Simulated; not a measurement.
# Ti10Te4Fe2, r2SCAN: a self-consistent calculation at fixed positions

Program: an electronic-structure code (development build), plane waves with its own PAW datasets. The cell is a known structure type with other elements put in, then strained and with its atoms displaced. It was generated, and needn't be a real material.

## Input

Lengths are in Å, energies in eV and positions fractional. Keys for the starting density, mixing and convergence are left out.

```yaml
crystal:
  lattice:
    - [-0.093936, 0.032696, 5.177726]
    - [5.265624, -5.35491, 2.462035]
    - [5.023223, 5.018573, -2.650197]
  atoms:
    - { symbol: Ti, position: [0.74547, 0.480504, 0.463806] }
    - { symbol: Ti, position: [0.180095, 0.531856, 0.460757] }
    - { symbol: Te, position: [0.685565, 0.520668, 0.805908] }
    - { symbol: Te, position: [0.168943, 0.204795, 0.485463] }
    - { symbol: Te, position: [0.300449, 0.518503, 0.166871] }
    - { symbol: Te, position: [0.786694, 0.839755, 0.534408] }
    - { symbol: Ti, position: [0.232964, 0.848241, 0.303743] }
    - { symbol: Ti, position: [0.075299, 0.711479, 0.848271] }
    - { symbol: Ti, position: [0.783483, 0.13777, 0.678472] }
    - { symbol: Ti, position: [0.969967, 0.298005, 0.145784] }
    - { symbol: Ti, position: [0.37658, 0.273806, 0.894362] }
    - { symbol: Ti, position: [0.362396, 0.888757, 0.689214] }
    - { symbol: Ti, position: [0.654747, 0.689604, 0.089778] }
    - { symbol: Ti, position: [0.582305, 0.161935, 0.289054] }
    - { symbol: Fe, position: [0.251438, 0.014298, 0.996152] }
    - { symbol: Fe, position: [0.804886, 0.002438, 0.037203] }
kpoints:
  mp_grid: { grid: [4, 3, 3], shift: [0.5, 0.5, 0.0] }
magnetization:
  spin_polarized: false
scf:
  occupations: { method: fermi_dirac }
  lower_state_search: "off"
hamiltonian:
  pseudopotentials: { kind: paw }
  xc: r2scan
basis:
  ecutwfc: 500
```

## Result

- Free energy: -61996.0066 eV per cell, -3874.7504 eV per atom (its zero depends on the PAW datasets)
- Energy extrapolated to zero smearing: -61995.7016 eV per cell
- Valence electrons: 216
- k-points at the start of the run: 18
- Spin: not polarised

Electrons near each atom are the smooth valence density's integral over a sphere (radii in Å: Ti 1.40, Te 1.40, Fe 1.40). The spheres may overlap, only waves up to 11 Å⁻¹ are summed, and the values aren't ionic charges.

| Atom | Electrons |
|---|---|
| Ti 1 | 11.33 |
| Ti 2 | 11.27 |
| Te 3 | 14.44 |
| Te 4 | 14.51 |
| Te 5 | 14.62 |
| Te 6 | 14.54 |
| Ti 7 | 10.95 |
| Ti 8 | 11.07 |
| Ti 9 | 10.98 |
| Ti 10 | 11.09 |
| Ti 11 | 10.86 |
| Ti 12 | 10.93 |
| Ti 13 | 10.98 |
| Ti 14 | 10.96 |
| Fe 15 | 15.79 |
| Fe 16 | 15.76 |

Long-wave Fourier components of the smooth valence density, as its integral over the cell times exp(-iG·r), in electrons:

| h k l | d, Å | Re | Im |
|---|---|---|---|
| 0 1 0 | 7.551 | 7.68 | -1.01 |
| 0 0 1 | 7.078 | 8.04 | -5.25 |
| 0 1 -1 | 5.195 | 17.4 | -4.84 |
| 0 1 1 | 5.134 | 1.98 | 6.78 |
| 1 0 -1 | 4.689 | 6.09 | -2.55 |
| 1 0 0 | 4.652 | 2.75 | -3.07 |
| 1 1 -1 | 4.612 | 3.22 | 1.81 |
| 1 1 0 | 4.556 | 0.36 | -2.17 |
| 0 2 0 | 3.776 | 13.6 | -7.48 |
| 1 -1 -1 | 3.557 | -12.5 | -8.42 |
| 1 -1 0 | 3.551 | 6.01 | -1.48 |
| 0 0 2 | 3.539 | 21.0 | -5.08 |
| 1 2 -1 | 3.458 | 12.0 | 1.51 |
| 1 0 -2 | 3.437 | 0.29 | 4.46 |

This state isn't known to be the ground state.
